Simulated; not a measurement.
# NaCS2Ti2N2Br2, LDA: a self-consistent calculation at fixed positions

Program: an electronic-structure code (development build), plane waves with its own PAW datasets. The cell is a stack of two films. It was generated, and needn't be a real material.

## Input

Lengths are in Å, energies in eV and positions fractional. Keys for the starting density, mixing and convergence are left out.

```yaml
crystal:
  lattice:
    - [3.444323, -0.041951, -0.008189]
    - [-0.816607, -5.13742, -0.001905]
    - [-0.025126, 0.008092, 10.321372]
  atoms:
    - { symbol: Na, position: [0.029273, 0.194479, 0.318633] }
    - { symbol: C, position: [0.28435, 0.720989, 0.139599] }
    - { symbol: S, position: [0.696153, 0.507037, 0.238016] }
    - { symbol: S, position: [0.902134, 0.942998, 0.039456] }
    - { symbol: Ti, position: [0.069652, 0.134876, 0.713555] }
    - { symbol: Ti, position: [0.565383, 0.639284, 0.621881] }
    - { symbol: "N", position: [0.56732, 0.142746, 0.638654] }
    - { symbol: "N", position: [0.068714, 0.641094, 0.69751] }
    - { symbol: Br, position: [0.569805, 0.141276, 0.863222] }
    - { symbol: Br, position: [0.070508, 0.636109, 0.472397] }
kpoints:
  mp_grid: { grid: [5, 4, 2], shift: [0.5, 0.5, 0.0] }
magnetization:
  spin_polarized: false
scf:
  occupations: { method: fermi_dirac, width: 0.05 }
  lower_state_search: "off"
hamiltonian:
  pseudopotentials: { kind: paw }
  xc: lda
basis:
  ecutwfc: 420
```

## Result

- Free energy: -14481.4007 eV per cell, -1448.1401 eV per atom (its zero depends on the PAW datasets)
- Energy extrapolated to zero smearing: -14481.3802 eV per cell
- Valence electrons: 73
- k-points at the start of the run: 20
- Spin: not polarised

Electrons near each atom are the smooth valence density's integral over a sphere (radii in Å: Na 1.40, C 1.06, S 1.32, Ti 1.40, N 1.02, Br 1.40). The spheres may overlap, only waves up to 11 Å⁻¹ are summed, and the values aren't ionic charges.

| Atom | Electrons |
|---|---|
| Na 1 | 8.45 |
| C 2 | 3.14 |
| S 3 | 5.17 |
| S 4 | 5.09 |
| Ti 5 | 11.80 |
| Ti 6 | 11.81 |
| N 7 | 4.88 |
| N 8 | 4.87 |
| Br 9 | 6.41 |
| Br 10 | 6.44 |

Long-wave Fourier components of the smooth valence density, as its integral over the cell times exp(-iG·r), in electrons:

| h k l | d, Å | Re | Im |
|---|---|---|---|
| 0 0 1 | 10.321 | -12.9 | 13.3 |
| 0 0 2 | 5.161 | -14.8 | -14.5 |
| 0 1 0 | 5.147 | 1.66 | -2.31 |
| 0 1 -1 | 4.609 | 8.17 | -7.58 |
| 0 1 1 | 4.603 | 10.1 | 3.36 |
| 0 1 -2 | 3.647 | -14.2 | 7.24 |
| 0 1 2 | 3.642 | 10.7 | 16.6 |
| 0 0 3 | 3.440 | 16.9 | 1.46 |
| 1 0 0 | 3.408 | 7.71 | 0.78 |
| 1 0 -1 | 3.241 | -1.41 | 6.68 |
| 1 0 1 | 3.232 | -0.73 | -4.35 |
| 1 -1 0 | 3.053 | 6.62 | 5.40 |
| 1 -1 -1 | 2.930 | -4.44 | -3.72 |
| 1 -1 1 | 2.924 | -0.59 | -1.43 |

This state isn't known to be the ground state.
